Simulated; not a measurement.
# AsCd, PBE: a self-consistent calculation at fixed positions

Program: an electronic-structure code (development build), plane waves with its own PAW datasets. The cell is a known structure type with other elements put in, then strained and with its atoms displaced. It was generated, and needn't be a real material.

## Input

Lengths are in Å, energies in eV and positions fractional. Keys for the starting density, mixing and convergence are left out.

```yaml
crystal:
  lattice:
    - [-0.053435, 2.640948, 2.842172]
    - [2.70522, -0.024132, 2.812869]
    - [2.726602, 2.633026, -0.045513]
  atoms:
    - { symbol: As, position: [0.564065, 0.457476, 0.471924] }
    - { symbol: Cd, position: [0.047414, 0.976812, 0.992805] }
kpoints:
  mp_grid: { grid: [6, 6, 6], shift: [0.5, 0.5, 0.5] }
magnetization:
  spin_polarized: false
scf:
  occupations: { method: gaussian, width: 0.0267 }
  lower_state_search: "off"
hamiltonian:
  pseudopotentials: { kind: paw }
  xc: pbe
basis:
  ecutwfc: 420
```

## Result

- Free energy: -13110.2004 eV per cell, -6555.1002 eV per atom (its zero depends on the PAW datasets)
- Energy extrapolated to zero smearing: -13110.2002 eV per cell
- Valence electrons: 35
- k-points at the start of the run: 108
- Spin: not polarised

Electrons near each atom are the smooth valence density's integral over a sphere (radii in Å: As 1.40, Cd 1.40). The spheres may overlap, only waves up to 11 Å⁻¹ are summed, and the values aren't ionic charges.

| Atom | Electrons |
|---|---|
| As 1 | 14.04 |
| Cd 2 | 18.84 |

Long-wave Fourier components of the smooth valence density, as its integral over the cell times exp(-iG·r), in electrons:

| h k l | d, Å | Re | Im |
|---|---|---|---|
| 1 0 0 | 3.202 | 3.76 | -0.01 |
| 0 0 1 | 3.188 | 3.68 | -1.20 |
| 0 1 0 | 3.160 | 3.74 | -0.73 |
| 1 1 1 | 3.122 | 3.38 | -1.90 |
| 1 1 0 | 2.849 | 22.4 | -3.27 |
| 0 1 1 | 2.742 | 20.9 | 6.41 |
| 1 0 1 | 2.649 | 20.8 | -5.11 |
| 1 0 -1 | 2.003 | 14.7 | -7.01 |
| 1 2 1 | 1.950 | 15.6 | 2.46 |
| 0 1 -1 | 1.946 | 15.8 | 1.52 |
| 2 1 1 | 1.934 | 14.6 | -5.92 |
| 1 -1 0 | 1.917 | 13.2 | -7.96 |
| 1 1 2 | 1.894 | 15.2 | 0.92 |
| 1 1 -1 | 1.714 | 1.57 | 0.40 |

This state isn't known to be the ground state.
